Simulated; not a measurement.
# Fe2Ga2Gd, PBE: a self-consistent calculation at fixed positions

Program: an electronic-structure code (development build), plane waves with its own PAW datasets. The cell is a known structure type with other elements put in, then strained and with its atoms displaced. It was generated, and needn't be a real material.

## Input

Lengths are in Å, energies in eV and positions fractional. Keys for the starting density, mixing and convergence are left out.

```yaml
crystal:
  lattice:
    - [-0.046168, 4.12511, 0.073314]
    - [3.769457, -0.046168, 0.092731]
    - [1.737755, 1.941523, -4.993447]
  atoms:
    - { symbol: Fe, position: [0.712654, 0.249194, 0.511675] }
    - { symbol: Fe, position: [0.269808, 0.779871, 0.439354] }
    - { symbol: Ga, position: [0.35414, 0.316693, 0.268183] }
    - { symbol: Ga, position: [0.627695, 0.68933, 0.745229] }
    - { symbol: Gd, position: [0.019765, 0.958811, 0.936532] }
kpoints:
  mp_grid: { grid: [5, 5, 4], shift: [0.0, 0.0, 0.5] }
magnetization:
  spin_polarized: false
scf:
  occupations: { method: fermi_dirac }
  lower_state_search: "off"
hamiltonian:
  pseudopotentials: { kind: paw }
  xc: pbe
basis:
  ecutwfc: 420
```

## Result

- Free energy: -25850.1959 eV per cell, -5170.0392 eV per atom (its zero depends on the PAW datasets)
- Energy extrapolated to zero smearing: -25849.7152 eV per cell
- Valence electrons: 76
- k-points at the start of the run: 50
- Spin: not polarised

Electrons near each atom are the smooth valence density's integral over a sphere (radii in Å: Fe 1.40, Ga 1.40, Gd 1.40). The spheres may overlap, only waves up to 11 Å⁻¹ are summed, and the values aren't ionic charges.

| Atom | Electrons |
|---|---|
| Fe 1 | 16.08 |
| Fe 2 | 16.26 |
| Ga 3 | 13.10 |
| Ga 4 | 12.76 |
| Gd 5 | 15.97 |

Long-wave Fourier components of the smooth valence density, as its integral over the cell times exp(-iG·r), in electrons:

| h k l | d, Å | Re | Im |
|---|---|---|---|
| 0 0 1 | 5.069 | -15.5 | 1.49 |
| 1 0 0 | 3.870 | -5.53 | -2.60 |
| 1 0 1 | 3.769 | -3.67 | 2.93 |
| 0 1 0 | 3.588 | 6.46 | 3.06 |
| 0 1 1 | 3.474 | -4.86 | 8.53 |
| 1 -1 0 | 2.815 | 4.10 | -5.68 |
| 1 1 1 | 2.746 | 2.80 | 2.31 |
| 1 0 -1 | 2.663 | 30.1 | -4.16 |
| 0 1 -1 | 2.579 | 18.3 | 0.72 |
| 1 0 2 | 2.566 | 24.8 | 7.28 |
| 0 0 2 | 2.535 | 7.44 | 13.4 |
| 1 1 0 | 2.479 | 20.8 | 0.24 |
| 1 -1 1 | 2.473 | 21.7 | 5.80 |
| 0 1 2 | 2.455 | 5.64 | 5.17 |

This state isn't known to be the ground state.
